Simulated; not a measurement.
# CoC2N2S2, r2SCAN: a self-consistent calculation at fixed positions

Program: an electronic-structure code (development build), plane waves with its own PAW datasets. The cell is disordered. It was generated, and needn't be a real material.

## Input

Lengths are in Å, energies in eV and positions fractional. Keys for the starting density, mixing and convergence are left out.

```yaml
crystal:
  lattice:
    - [5.191794, 0.368316, 0.29019]
    - [0.287933, 4.626687, -0.133539]
    - [-0.006397, 0.881188, 4.977796]
  atoms:
    - { symbol: Co, position: [0.582225, 0.207435, 0.073141] }
    - { symbol: C, position: [0.769775, 0.760493, 0.768043] }
    - { symbol: C, position: [0.595506, 0.646623, 0.38147] }
    - { symbol: "N", position: [0.184026, 0.907882, 0.41183] }
    - { symbol: "N", position: [0.059322, 0.343119, 0.149198] }
    - { symbol: S, position: [0.219584, 0.819708, 0.92644] }
    - { symbol: S, position: [0.207573, 0.371862, 0.613757] }
kpoints:
  mp_grid: { grid: [4, 4, 4], shift: [0.5, 0.5, 0.0] }
magnetization:
  spin_polarized: false
scf:
  occupations: { method: methfessel_paxton, width: 0.0497 }
  lower_state_search: "off"
hamiltonian:
  pseudopotentials: { kind: paw }
  xc: r2scan
basis:
  ecutwfc: 500
```

## Result

- Free energy: -8190.0309 eV per cell, -1170.0044 eV per atom (its zero depends on the PAW datasets)
- Energy extrapolated to zero smearing: -8190.0308 eV per cell
- Valence electrons: 47
- k-points at the start of the run: 32
- Spin: not polarised

Electrons near each atom are the smooth valence density's integral over a sphere (radii in Å: Co 1.39, C 1.06, N 1.02, S 1.32). The spheres may overlap, only waves up to 11 Å⁻¹ are summed, and the values aren't ionic charges.

| Atom | Electrons |
|---|---|
| Co 1 | 15.66 |
| C 2 | 2.89 |
| C 3 | 2.90 |
| N 4 | 4.18 |
| N 5 | 4.18 |
| S 6 | 4.81 |
| S 7 | 4.78 |

Long-wave Fourier components of the smooth valence density, as its integral over the cell times exp(-iG·r), in electrons:

| h k l | d, Å | Re | Im |
|---|---|---|---|
| 1 0 0 | 5.162 | -7.53 | -1.64 |
| 0 0 1 | 4.996 | 10.9 | -6.57 |
| 0 1 0 | 4.554 | 2.30 | -9.10 |
| 1 0 1 | 3.679 | -6.25 | 11.0 |
| 1 1 0 | 3.644 | 1.32 | 7.68 |
| 0 1 1 | 3.624 | -4.66 | -13.2 |
| 1 0 -1 | 3.507 | -10.2 | 2.58 |
| 1 -1 0 | 3.224 | -6.77 | -7.85 |
| 1 1 1 | 3.170 | 3.12 | 8.35 |
| 0 1 -1 | 3.155 | 10.5 | -10.6 |
| 1 -1 -1 | 2.797 | -7.92 | -11.5 |
| 1 1 -1 | 2.760 | 1.12 | 13.8 |
| 1 -1 1 | 2.629 | -13.4 | -1.04 |
| 2 0 0 | 2.581 | 1.95 | -16.5 |

This state isn't known to be the ground state.
